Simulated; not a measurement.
# Zn2SrSb2, a composed functional: a self-consistent calculation at fixed positions

Program: an electronic-structure code (development build), plane waves with its own PAW datasets. The cell is strained, with displaced atoms. It was generated, and needn't be a real material.

## Input

Lengths are in Å, energies in eV and positions fractional. Keys for the starting density, mixing and convergence are left out.

```yaml
crystal:
  lattice:
    - [2.285563, 3.864939, 0.012663]
    - [-2.19306, 3.811532, -0.049607]
    - [0.106773, -0.036574, 7.782024]
  atoms:
    - { symbol: Zn, position: [0.330634, 0.360023, 0.630375] }
    - { symbol: Zn, position: [0.681778, 0.641073, 0.375258] }
    - { symbol: Sr, position: [0.010385, 0.992652, 0.033938] }
    - { symbol: Sb, position: [0.289447, 0.326398, 0.252817] }
    - { symbol: Sb, position: [0.695249, 0.676502, 0.735197] }
kpoints:
  mp_grid: { grid: [5, 5, 3], shift: [0.5, 0.5, 0.5] }
magnetization:
  spin_polarized: false
scf:
  occupations: { method: fermi_dirac }
  lower_state_search: "off"
hamiltonian:
  pseudopotentials: { kind: paw }
  xc: { exchange: r2scan, correlation: pbesol }
basis:
  ecutwfc: 500
```

## Result

- Free energy: -23242.5869 eV per cell, -4648.5174 eV per atom (its zero depends on the PAW datasets)
- Energy extrapolated to zero smearing: -23242.5865 eV per cell
- Valence electrons: 64
- k-points at the start of the run: 38
- Spin: not polarised

Electrons near each atom are the smooth valence density's integral over a sphere (radii in Å: Zn 1.40, Sr 1.40, Sb 1.40). The spheres may overlap, only waves up to 11 Å⁻¹ are summed, and the values aren't ionic charges.

| Atom | Electrons |
|---|---|
| Zn 1 | 11.14 |
| Zn 2 | 11.15 |
| Sr 3 | 8.08 |
| Sb 4 | 13.35 |
| Sb 5 | 13.25 |

Long-wave Fourier components of the smooth valence density, as its integral over the cell times exp(-iG·r), in electrons:

| h k l | d, Å | Re | Im |
|---|---|---|---|
| 0 0 1 | 7.779 | -8.76 | -1.57 |
| 1 0 0 | 3.908 | -8.92 | -0.40 |
| 0 0 2 | 3.890 | -16.6 | -4.11 |
| 1 1 0 | 3.837 | -17.1 | -0.37 |
| 0 1 0 | 3.827 | -15.8 | 0.37 |
| 1 0 1 | 3.519 | 3.63 | -4.14 |
| 0 1 -1 | 3.474 | 21.4 | 0.47 |
| 1 0 -1 | 3.466 | 18.8 | 1.10 |
| 1 1 -1 | 3.455 | 9.16 | 0.60 |
| 1 1 1 | 3.428 | 12.8 | 0.33 |
| 0 1 1 | 3.395 | 6.02 | -1.75 |
| 1 0 2 | 2.784 | -3.92 | -0.10 |
| 0 1 -2 | 2.768 | 22.4 | 1.85 |
| 1 1 -2 | 2.745 | 2.38 | 1.26 |

This state isn't known to be the ground state.
